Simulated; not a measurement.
# Bi2P2O8, a composed functional: a self-consistent calculation at fixed positions

Program: an electronic-structure code (development build), plane waves with its own PAW datasets. The cell is strained, with displaced atoms. It was generated, and needn't be a real material.

## Input

Lengths are in Å, energies in eV and positions fractional. Keys for the starting density, mixing and convergence are left out.

```yaml
crystal:
  lattice:
    - [4.889242, 0.01641, 0.008911]
    - [0.023829, 7.081419, 0.027091]
    - [-0.505193, 0.016205, 4.697193]
  atoms:
    - { symbol: Bi, position: [0.154537, 0.249652, 0.160407] }
    - { symbol: Bi, position: [0.862835, 0.735546, 0.828224] }
    - { symbol: P, position: [0.35388, 0.765789, 0.311673] }
    - { symbol: P, position: [0.654066, 0.246108, 0.697426] }
    - { symbol: O, position: [0.691932, 0.750243, 0.219313] }
    - { symbol: O, position: [0.303438, 0.248882, 0.784634] }
    - { symbol: O, position: [0.590481, 0.250159, 0.343559] }
    - { symbol: O, position: [0.411761, 0.723577, 0.649563] }
    - { symbol: O, position: [0.199236, 0.591612, 0.179857] }
    - { symbol: O, position: [0.793057, 0.069458, 0.833971] }
    - { symbol: O, position: [0.774776, 0.401754, 0.846672] }
    - { symbol: O, position: [0.220446, 0.925002, 0.17813] }
kpoints:
  mp_grid: { grid: [4, 3, 4], shift: [0.0, 0.0, 0.0] }
magnetization:
  spin_polarized: false
scf:
  occupations: { method: fermi_dirac }
  lower_state_search: "off"
hamiltonian:
  pseudopotentials: { kind: paw }
  xc: { exchange: r2scan, correlation: pbesol }
basis:
  ecutwfc: 500
```

## Result

- Free energy: -30936.0269 eV per cell, -2578.0022 eV per atom (its zero depends on the PAW datasets)
- Energy extrapolated to zero smearing: -30936.0269 eV per cell
- Valence electrons: 88
- k-points at the start of the run: 26
- Spin: not polarised

Electrons near each atom are the smooth valence density's integral over a sphere (radii in Å: Bi 1.40, P 1.39, O 0.95). The spheres may overlap, only waves up to 11 Å⁻¹ are summed, and the values aren't ionic charges.

| Atom | Electrons |
|---|---|
| Bi 1 | 12.74 |
| Bi 2 | 12.57 |
| P 3 | 9.17 |
| P 4 | 8.95 |
| O 5 | 5.79 |
| O 6 | 5.82 |
| O 7 | 5.81 |
| O 8 | 5.84 |
| O 9 | 5.94 |
| O 10 | 5.95 |
| O 11 | 6.09 |
| O 12 | 6.09 |

Long-wave Fourier components of the smooth valence density, as its integral over the cell times exp(-iG·r), in electrons:

| h k l | d, Å | Re | Im |
|---|---|---|---|
| 0 1 0 | 7.081 | -0.77 | -0.17 |
| 1 0 0 | 4.862 | 1.99 | -0.55 |
| 0 0 1 | 4.698 | 15.4 | -0.43 |
| 1 1 0 | 4.022 | -5.87 | 0.43 |
| 1 -1 0 | 3.994 | 5.97 | -1.25 |
| 0 1 1 | 3.929 | -1.65 | -2.81 |
| 0 1 -1 | 3.901 | 1.93 | -0.38 |
| 1 0 -1 | 3.571 | 31.4 | -0.33 |
| 0 2 0 | 3.541 | -31.7 | -2.71 |
| 1 0 1 | 3.214 | -5.40 | 0.91 |
| 1 -1 -1 | 3.189 | 2.34 | -2.12 |
| 1 1 -1 | 3.188 | -2.02 | -1.56 |
| 1 1 1 | 2.938 | -12.8 | 0.47 |
| 1 -1 1 | 2.915 | 10.3 | 0.11 |

This state isn't known to be the ground state.
